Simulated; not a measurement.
# Cl6Sc2Cs2, PBE: a self-consistent calculation at fixed positions

Program: an electronic-structure code (development build), plane waves with its own PAW datasets. The cell is a slab in vacuum. It was generated, and needn't be a real material.

## Input

Lengths are in Å, energies in eV and positions fractional. Keys for the starting density, mixing and convergence are left out.

```yaml
crystal:
  lattice:
    - [7.222354, 0.0, 0.0]
    - [2.944182, 8.811229, 0.0]
    - [0.0, 0.0, 16.235963]
  atoms:
    - { symbol: Cl, position: [0.584164, 0.289298, 0.247545] }
    - { symbol: Cl, position: [0.977886, 0.97584, 0.158974] }
    - { symbol: Cl, position: [0.06878, 0.290787, 0.251591] }
    - { symbol: Cl, position: [0.118451, 0.231718, 0.03429] }
    - { symbol: Cl, position: [0.698152, 0.532943, 0.130871] }
    - { symbol: Cl, position: [0.635775, 0.21837, 0.025481] }
    - { symbol: Sc, position: [0.829877, 0.273974, 0.147527] }
    - { symbol: Sc, position: [0.966715, 0.015238, 0.013981] }
    - { symbol: Cs, position: [0.488454, 0.961457, 0.182752] }
    - { symbol: Cs, position: [0.214294, 0.538692, 0.132441] }
kpoints:
  mp_grid: { grid: [3, 2, 1], shift: [0.5, 0.5, 0.0] }
magnetization:
  spin_polarized: false
scf:
  occupations: { method: fermi_dirac }
  lower_state_search: "off"
hamiltonian:
  pseudopotentials: { kind: paw }
  xc: pbe
basis:
  ecutwfc: 420
```

## Result

- Free energy: -22106.6354 eV per cell, -2210.6635 eV per atom (its zero depends on the PAW datasets)
- Energy extrapolated to zero smearing: -22106.4778 eV per cell
- Valence electrons: 82
- k-points at the start of the run: 3
- Spin: not polarised

Electrons near each atom are the smooth valence density's integral over a sphere (radii in Å: Cl 1.28, Sc 1.40, Cs 1.40). The spheres may overlap, only waves up to 11 Å⁻¹ are summed, and the values aren't ionic charges.

| Atom | Electrons |
|---|---|
| Cl 1 | 6.25 |
| Cl 2 | 6.28 |
| Cl 3 | 6.22 |
| Cl 4 | 6.22 |
| Cl 5 | 6.27 |
| Cl 6 | 6.24 |
| Sc 7 | 9.73 |
| Sc 8 | 9.53 |
| Cs 9 | 6.67 |
| Cs 10 | 6.68 |

Long-wave Fourier components of the smooth valence density, as the integral over the cell of the density times exp(-iG·r), in electrons:

| h k l | d, Å | Re | Im |
|---|---|---|---|
| 0 0 1 | 16.236 | 48.1 | -50.7 |
| 0 1 0 | 8.811 | 7.01 | -30.7 |
| 0 0 2 | 8.118 | -2.76 | -41.2 |
| 0 1 1 | 7.744 | -10.2 | -14.4 |
| 0 1 -1 | 7.744 | 26.1 | -17.0 |
| 1 0 0 | 6.850 | 13.4 | 10.8 |
| 1 1 0 | 6.497 | 17.5 | -4.80 |
| 1 0 1 | 6.311 | 18.9 | 3.45 |
| 1 0 -1 | 6.311 | 5.35 | 10.8 |
| 1 1 1 | 6.032 | 9.75 | -8.48 |
| 1 1 -1 | 6.032 | 19.7 | 4.83 |
| 0 1 2 | 5.970 | 0.05 | 1.86 |
| 0 1 -2 | 5.970 | 16.9 | -0.16 |
| 0 0 3 | 5.412 | -11.0 | -6.35 |

This state isn't known to be the ground state.
